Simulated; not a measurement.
# Cs2Cu2Cl6, r2SCAN: a self-consistent calculation at fixed positions

Program: an electronic-structure code (development build), plane waves with its own PAW datasets. The cell is a known structure type with other elements put in, at an estimated volume. It was generated, and needn't be a real material.

## Input

Lengths are in Å, energies in eV and positions fractional. Keys for the starting density, mixing and convergence are left out.

```yaml
crystal:
  lattice:
    - [0.0, 5.11208832, 5.11208832]
    - [5.11208832, 0.0, 5.11208832]
    - [5.11208832, 5.11208832, 0.0]
  atoms:
    - { symbol: Cs, position: [0.25, 0.25, 0.25] }
    - { symbol: Cs, position: [0.75, 0.75, 0.75] }
    - { symbol: Cu, position: [0.5, 0.5, 0.5] }
    - { symbol: Cu, position: [0.0, 0.0, 0.0] }
    - { symbol: Cl, position: [0.76, 0.24, 0.24] }
    - { symbol: Cl, position: [0.24, 0.76, 0.24] }
    - { symbol: Cl, position: [0.24, 0.76, 0.76] }
    - { symbol: Cl, position: [0.76, 0.24, 0.76] }
    - { symbol: Cl, position: [0.24, 0.24, 0.76] }
    - { symbol: Cl, position: [0.76, 0.76, 0.24] }
kpoints:
  mp_grid: { grid: [3, 3, 3], shift: [0.0, 0.0, 0.0] }
magnetization:
  spin_polarized: false
scf:
  occupations: { method: cold, width: 0.0654 }
  lower_state_search: "off"
hamiltonian:
  pseudopotentials: { kind: paw }
  xc: r2scan
basis:
  ecutwfc: 500
```

## Result

- Free energy: -31148.4425 eV per cell, -3114.8442 eV per atom (its zero depends on the PAW datasets)
- Energy extrapolated to zero smearing: -31148.4360 eV per cell
- Valence electrons: 98
- k-points at the start of the run: 4
- Spin: not polarised

Electrons near each atom are the smooth valence density's integral over a sphere (radii in Å: Cs 1.40, Cu 1.40, Cl 1.28). The spheres may overlap, only waves up to 11 Å⁻¹ are summed, and the values aren't ionic charges.

| Atom | Electrons |
|---|---|
| Cs 1 | 6.72 |
| Cs 2 | 6.72 |
| Cu 3 | 17.85 |
| Cu 4 | 18.20 |
| Cl 5 | 6.19 |
| Cl 6 | 6.19 |
| Cl 7 | 6.19 |
| Cl 8 | 6.19 |
| Cl 9 | 6.19 |
| Cl 10 | 6.19 |

Long-wave Fourier components of the smooth valence density, as the integral over the cell of the density times exp(-iG·r), in electrons:

| h k l | d, Å | Re | Im |
|---|---|---|---|
| 0 0 1 | 5.903 | 2.23 | 0.00 |
| 0 1 0 | 5.903 | 2.23 | 0.00 |
| 1 0 0 | 5.903 | 2.23 | 0.00 |
| 1 1 1 | 5.903 | 2.23 | 0.00 |
| 0 1 1 | 5.112 | 33.2 | 0.00 |
| 1 0 1 | 5.112 | 33.2 | 0.00 |
| 1 1 0 | 5.112 | 33.2 | 0.00 |
| 0 1 -1 | 3.615 | 30.4 | 0.00 |
| 1 0 -1 | 3.615 | 30.4 | 0.00 |
| 1 1 2 | 3.615 | 30.4 | 0.00 |
| 1 2 1 | 3.615 | 30.4 | 0.00 |
| 1 -1 0 | 3.615 | 30.4 | 0.00 |
| 2 1 1 | 3.615 | 30.4 | 0.00 |
| 0 1 2 | 3.083 | -0.50 | 0.00 |

This state isn't known to be the ground state.
